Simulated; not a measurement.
# ReO6Sr2Si, PBE: a self-consistent calculation at fixed positions

Program: an electronic-structure code (development build), plane waves with its own PAW datasets. The cell is a known structure type with other elements put in, then strained and with its atoms displaced. It was generated, and needn't be a real material.

## Input

Lengths are in Å, energies in eV and positions fractional. Keys for the starting density, mixing and convergence are left out.

```yaml
crystal:
  lattice:
    - [-0.009467, 4.087816, 4.052228]
    - [4.123146, -0.021022, 4.063783]
    - [4.11096, 4.087186, -0.008837]
  atoms:
    - { symbol: Re, position: [0.995093, 0.944127, 0.021086] }
    - { symbol: O, position: [0.750826, 0.198305, 0.33217] }
    - { symbol: O, position: [0.318639, 0.778226, 0.170416] }
    - { symbol: O, position: [0.276221, 0.786467, 0.753851] }
    - { symbol: O, position: [0.77549, 0.258106, 0.704321] }
    - { symbol: O, position: [0.230968, 0.300087, 0.739169] }
    - { symbol: O, position: [0.775154, 0.698324, 0.235357] }
    - { symbol: Sr, position: [0.289088, 0.26001, 0.227661] }
    - { symbol: Sr, position: [0.720296, 0.75257, 0.736957] }
    - { symbol: Si, position: [0.503836, 0.476861, 0.493809] }
kpoints:
  mp_grid: { grid: [4, 4, 4], shift: [0.0, 0.5, 0.0] }
magnetization:
  spin_polarized: false
scf:
  occupations: { method: fermi_dirac }
  lower_state_search: "off"
hamiltonian:
  pseudopotentials: { kind: paw }
  xc: pbe
basis:
  ecutwfc: 420
```

## Result

- Free energy: -22001.0726 eV per cell, -2200.1073 eV per atom (its zero depends on the PAW datasets)
- Energy extrapolated to zero smearing: -22000.9460 eV per cell
- Valence electrons: 75
- k-points at the start of the run: 32
- Spin: not polarised

Electrons near each atom are the smooth valence density's integral over a sphere (radii in Å: Re 1.40, O 0.95, Sr 1.40, Si 1.40). The spheres may overlap, only waves up to 11 Å⁻¹ are summed, and the values aren't ionic charges.

| Atom | Electrons |
|---|---|
| Re 1 | 14.02 |
| O 2 | 5.66 |
| O 3 | 5.64 |
| O 4 | 5.74 |
| O 5 | 5.60 |
| O 6 | 5.63 |
| O 7 | 5.71 |
| Sr 8 | 7.98 |
| Sr 9 | 8.09 |
| Si 10 | 4.02 |

Long-wave Fourier components of the smooth valence density, as its integral over the cell times exp(-iG·r), in electrons:

| h k l | d, Å | Re | Im |
|---|---|---|---|
| 0 1 0 | 4.744 | 8.38 | 3.50 |
| 1 0 0 | 4.726 | 5.43 | 0.98 |
| 0 0 1 | 4.726 | 8.06 | -0.24 |
| 1 1 1 | 4.712 | 9.75 | 1.91 |
| 0 1 1 | 4.122 | 9.10 | 7.68 |
| 1 0 1 | 4.098 | 9.37 | -6.02 |
| 1 1 0 | 4.062 | 8.18 | 0.69 |
| 1 -1 0 | 2.914 | 7.57 | 0.07 |
| 1 1 2 | 2.898 | 10.2 | 5.22 |
| 1 2 1 | 2.894 | 8.85 | 5.18 |
| 1 0 -1 | 2.892 | 6.74 | -6.00 |
| 0 1 -1 | 2.892 | 7.68 | 9.72 |
| 2 1 1 | 2.878 | 7.34 | 1.42 |
| 0 2 1 | 2.486 | -1.74 | 3.43 |

This state isn't known to be the ground state.
